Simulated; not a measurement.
# B4Zr2Te4, r2SCAN: a self-consistent calculation at fixed positions

Program: an electronic-structure code (development build), plane waves with its own PAW datasets. The cell is a known structure type with other elements put in, then strained and with its atoms displaced. It was generated, and needn't be a real material.

## Input

Lengths are in Å, energies in eV and positions fractional. Keys for the starting density, mixing and convergence are left out.

```yaml
crystal:
  lattice:
    - [6.408156, -0.00163, -0.039007]
    - [-0.00163, 6.429104, -0.114796]
    - [-0.025648, -0.075481, 4.299121]
  atoms:
    - { symbol: B, position: [0.329946, 0.858705, 0.492484] }
    - { symbol: B, position: [0.124452, 0.352951, 0.56735] }
    - { symbol: B, position: [0.653527, 0.108603, 0.52636] }
    - { symbol: B, position: [0.875136, 0.634951, 0.491651] }
    - { symbol: Zr, position: [0.988836, 0.973871, 0.953011] }
    - { symbol: Zr, position: [0.491954, 0.495214, 0.025456] }
    - { symbol: Te, position: [0.155447, 0.651325, 0.479535] }
    - { symbol: Te, position: [0.32708, 0.172316, 0.494009] }
    - { symbol: Te, position: [0.815107, 0.317827, 0.493888] }
    - { symbol: Te, position: [0.675261, 0.83358, 0.602257] }
kpoints:
  mp_grid: { grid: [3, 3, 4], shift: [0.0, 0.0, 0.5] }
magnetization:
  spin_polarized: false
scf:
  occupations: { method: fermi_dirac, width: 0.1238 }
  lower_state_search: "off"
hamiltonian:
  pseudopotentials: { kind: paw }
  xc: r2scan
basis:
  ecutwfc: 500
```

## Result

- Free energy: -36968.4512 eV per cell, -3696.8451 eV per atom (its zero depends on the PAW datasets)
- Energy extrapolated to zero smearing: -36968.2678 eV per cell
- Valence electrons: 100
- k-points at the start of the run: 18
- Spin: not polarised

Electrons near each atom are the smooth valence density's integral over a sphere (radii in Å: B 1.15, Zr 1.40, Te 1.40). The spheres may overlap, only waves up to 11 Å⁻¹ are summed, and the values aren't ionic charges.

| Atom | Electrons |
|---|---|
| B 1 | 3.67 |
| B 2 | 3.86 |
| B 3 | 4.17 |
| B 4 | 3.88 |
| Zr 5 | 10.04 |
| Zr 6 | 9.91 |
| Te 7 | 15.31 |
| Te 8 | 14.94 |
| Te 9 | 15.06 |
| Te 10 | 15.07 |

Long-wave Fourier components of the smooth valence density, as its integral over the cell times exp(-iG·r), in electrons:

| h k l | d, Å | Re | Im |
|---|---|---|---|
| 0 1 0 | 6.426 | -0.11 | -0.03 |
| 1 0 0 | 6.408 | 1.46 | 1.42 |
| 1 -1 0 | 4.539 | 2.06 | -0.13 |
| 1 1 0 | 4.536 | 1.15 | 5.74 |
| 0 0 1 | 4.297 | -37.7 | 6.83 |
| 0 1 -1 | 3.632 | 5.37 | -3.25 |
| 1 0 -1 | 3.589 | 4.81 | 0.97 |
| 1 0 1 | 3.549 | -8.89 | 0.82 |
| 0 1 1 | 3.515 | -4.03 | 10.6 |
| 0 2 0 | 3.213 | -8.38 | 0.98 |
| 2 0 0 | 3.204 | -10.7 | -0.36 |
| 1 1 -1 | 3.173 | 21.8 | 5.56 |
| 1 -1 1 | 3.147 | 18.4 | 6.48 |
| 1 -1 -1 | 3.095 | 29.7 | -4.38 |

This state isn't known to be the ground state.
